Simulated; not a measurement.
# TaCuN2, r2SCAN: a self-consistent calculation at fixed positions

Program: an electronic-structure code (development build), plane waves with its own PAW datasets. The cell is strained, with displaced atoms. It was generated, and needn't be a real material.

## Input

Lengths are in Å, energies in eV and positions fractional. Keys for the starting density, mixing and convergence are left out.

```yaml
crystal:
  lattice:
    - [3.176192, -0.014134, -0.027911]
    - [-1.600336, 2.840923, 0.011515]
    - [-0.043575, -1.894459, 5.857077]
  atoms:
    - { symbol: Ta, position: [0.486066, 0.963351, 0.503032] }
    - { symbol: Cu, position: [0.042012, 0.012722, 0.023792] }
    - { symbol: "N", position: [0.108702, 0.204254, 0.359984] }
    - { symbol: "N", position: [0.8839, 0.744909, 0.64246] }
kpoints:
  mp_grid: { grid: [7, 7, 3], shift: [0.5, 0.0, 0.0] }
magnetization:
  spin_polarized: false
scf:
  occupations: { method: fermi_dirac, width: 0.0258 }
  lower_state_search: "off"
hamiltonian:
  pseudopotentials: { kind: paw }
  xc: r2scan
basis:
  ecutwfc: 500
```

## Result

- Free energy: -17346.5360 eV per cell, -4336.6340 eV per atom (its zero depends on the PAW datasets)
- Energy extrapolated to zero smearing: -17346.5360 eV per cell
- Valence electrons: 42
- k-points at the start of the run: 74
- Spin: not polarised

Electrons near each atom are the smooth valence density's integral over a sphere (radii in Å: Ta 1.40, Cu 1.40, N 1.02). The spheres may overlap, only waves up to 11 Å⁻¹ are summed, and the values aren't ionic charges.

| Atom | Electrons |
|---|---|
| Ta 1 | 11.86 |
| Cu 2 | 18.35 |
| N 3 | 5.18 |
| N 4 | 5.16 |

Long-wave Fourier components of the smooth valence density, as its integral over the cell times exp(-iG·r), in electrons:

| h k l | d, Å | Re | Im |
|---|---|---|---|
| 0 0 1 | 5.855 | 1.06 | -2.37 |
| 0 0 2 | 2.927 | 18.7 | -4.49 |
| 0 1 -1 | 2.798 | 12.8 | 0.28 |
| 1 -1 0 | 2.753 | 12.8 | -2.38 |
| 1 0 0 | 2.720 | 12.6 | -4.02 |
| 0 1 0 | 2.695 | 20.1 | 0.32 |
| 1 0 -1 | 2.645 | 19.2 | -0.96 |
| 1 -1 1 | 2.640 | 18.6 | -5.41 |
| 0 1 -2 | 2.383 | 11.8 | 3.13 |
| 1 -1 -1 | 2.365 | 12.1 | -0.32 |
| 1 0 1 | 2.320 | 10.9 | -4.88 |
| 0 1 1 | 2.204 | 3.60 | -4.35 |
| 1 0 -2 | 2.188 | 4.23 | -0.22 |
| 1 -1 2 | 2.165 | 2.86 | -4.33 |

This state isn't known to be the ground state.
